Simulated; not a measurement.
# Cs2Dy2Zn2Sb6, r2SCAN: a self-consistent calculation at fixed positions

Program: an electronic-structure code (development build), plane waves with its own PAW datasets. The cell is a known structure type with other elements put in, then strained and with its atoms displaced. It was generated, and needn't be a real material.

## Input

Lengths are in Å, energies in eV and positions fractional. Keys for the starting density, mixing and convergence are left out.

```yaml
crystal:
  lattice:
    - [4.296677, -0.019948, -0.050309]
    - [2.186355, -8.029672, 0.060524]
    - [0.133346, 0.119161, -11.278847]
  atoms:
    - { symbol: Cs, position: [0.730405, 0.519193, 0.753476] }
    - { symbol: Cs, position: [0.253745, 0.484054, 0.251073] }
    - { symbol: Dy, position: [0.009307, 0.999174, 0.000853] }
    - { symbol: Dy, position: [0.99341, 0.000271, 0.49656] }
    - { symbol: Zn, position: [0.457153, 0.087096, 0.757007] }
    - { symbol: Zn, position: [0.535122, 0.918155, 0.252051] }
    - { symbol: Sb, position: [0.374387, 0.238833, 0.941508] }
    - { symbol: Sb, position: [0.622056, 0.761707, 0.440267] }
    - { symbol: Sb, position: [0.621196, 0.757408, 0.060376] }
    - { symbol: Sb, position: [0.386583, 0.241261, 0.561097] }
    - { symbol: Sb, position: [0.051384, 0.884085, 0.745319] }
    - { symbol: Sb, position: [0.938774, 0.113834, 0.250849] }
kpoints:
  mp_grid: { grid: [4, 3, 2], shift: [0.5, 0.0, 0.5] }
magnetization:
  spin_polarized: false
scf:
  occupations: { method: fermi_dirac }
hamiltonian:
  pseudopotentials: { kind: paw }
  xc: r2scan
basis:
  ecutwfc: 500
```

## Result

- Free energy: -78248.9944 eV per cell, -6520.7495 eV per atom (its zero depends on the PAW datasets)
- Energy extrapolated to zero smearing: -78248.6659 eV per cell
- Valence electrons: 172
- k-points at the start of the run: 12
- Spin: not polarised

Electrons near each atom are the smooth valence density's integral over a sphere (radii in Å: Cs 1.40, Dy 1.40, Zn 1.40, Sb 1.40). The spheres may overlap, only waves up to 11 Å⁻¹ are summed, and the values aren't ionic charges.

| Atom | Electrons |
|---|---|
| Cs 1 | 6.70 |
| Cs 2 | 6.70 |
| Dy 3 | 17.94 |
| Dy 4 | 17.96 |
| Zn 5 | 11.51 |
| Zn 6 | 11.50 |
| Sb 7 | 13.23 |
| Sb 8 | 13.21 |
| Sb 9 | 13.20 |
| Sb 10 | 13.18 |
| Sb 11 | 13.20 |
| Sb 12 | 13.25 |

Long-wave Fourier components of the smooth valence density, as its integral over the cell times exp(-iG·r), in electrons:

| h k l | d, Å | Re | Im |
|---|---|---|---|
| 0 0 1 | 11.275 | 0.05 | -0.58 |
| 0 1 0 | 8.018 | 65.4 | 0.03 |
| 0 1 -1 | 6.601 | -11.9 | 0.29 |
| 0 1 1 | 6.469 | 11.2 | -1.21 |
| 0 0 2 | 5.637 | 12.0 | 1.14 |
| 0 1 -2 | 4.659 | 9.07 | -1.03 |
| 0 1 2 | 4.566 | 10.1 | 1.17 |
| 1 1 0 | 4.160 | -0.47 | 0.56 |
| 1 0 0 | 4.139 | -0.78 | 0.12 |
| 0 2 0 | 4.009 | 7.79 | -0.47 |
| 1 1 1 | 3.925 | -16.0 | -2.60 |
| 1 0 1 | 3.922 | 13.7 | -2.64 |
| 1 1 -1 | 3.881 | 13.7 | -2.02 |
| 1 0 -1 | 3.850 | -14.1 | -1.52 |

This state isn't known to be the ground state.
